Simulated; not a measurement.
# AgLu, r2SCAN: a self-consistent calculation at fixed positions

Program: an electronic-structure code (development build), plane waves with its own PAW datasets. The cell is a slab in vacuum. It was generated, and needn't be a real material.

## Input

Lengths are in Å, energies in eV and positions fractional. Keys for the starting density, mixing and convergence are left out.

```yaml
crystal:
  lattice:
    - [3.631931, 0.0, 0.0]
    - [-0.009527, -3.633334, 0.0]
    - [0.0, 0.0, 11.660384]
  atoms:
    - { symbol: Ag, position: [0.0423, 0.058029, 0.217301] }
    - { symbol: Lu, position: [0.511836, 0.47316, 0.101502] }
kpoints:
  mp_grid: { grid: [5, 5, 1], shift: [0.5, 0.5, 0.0] }
magnetization:
  spin_polarized: false
scf:
  occupations: { method: fermi_dirac }
  lower_state_search: "off"
hamiltonian:
  pseudopotentials: { kind: paw }
  xc: r2scan
basis:
  ecutwfc: 500
```

## Result

- Free energy: -22345.8271 eV per cell, -11172.9136 eV per atom (its zero depends on the PAW datasets)
- Energy extrapolated to zero smearing: -22345.7850 eV per cell
- Valence electrons: 44
- k-points at the start of the run: 13
- Spin: not polarised

Electrons near each atom are the smooth valence density's integral over a sphere (radii in Å: Ag 1.40, Lu 1.40). The spheres may overlap, only waves up to 11 Å⁻¹ are summed, and the values aren't ionic charges.

| Atom | Electrons |
|---|---|
| Ag 1 | 18.13 |
| Lu 2 | 22.76 |

Long-wave Fourier components of the smooth valence density, as its integral over the cell times exp(-iG·r), in electrons:

| h k l | d, Å | Re | Im |
|---|---|---|---|
| 0 0 1 | 11.660 | 23.1 | -32.5 |
| 0 0 2 | 5.830 | -9.12 | -27.9 |
| 0 0 3 | 3.887 | -15.2 | -6.38 |
| 0 1 0 | 3.633 | -5.18 | -8.25 |
| 1 0 0 | 3.632 | -4.94 | -2.36 |
| 0 1 1 | 3.469 | -18.5 | -5.31 |
| 0 1 -1 | 3.469 | -5.08 | -1.68 |
| 1 0 1 | 3.468 | -14.6 | -1.78 |
| 1 0 -1 | 3.468 | -9.12 | 2.46 |
| 0 1 2 | 3.084 | -20.6 | 15.0 |
| 0 1 -2 | 3.084 | -11.2 | -8.13 |
| 1 0 2 | 3.083 | -16.5 | 15.1 |
| 1 0 -2 | 3.083 | -16.2 | -8.10 |
| 0 0 4 | 2.915 | -5.81 | -0.25 |

This state isn't known to be the ground state.
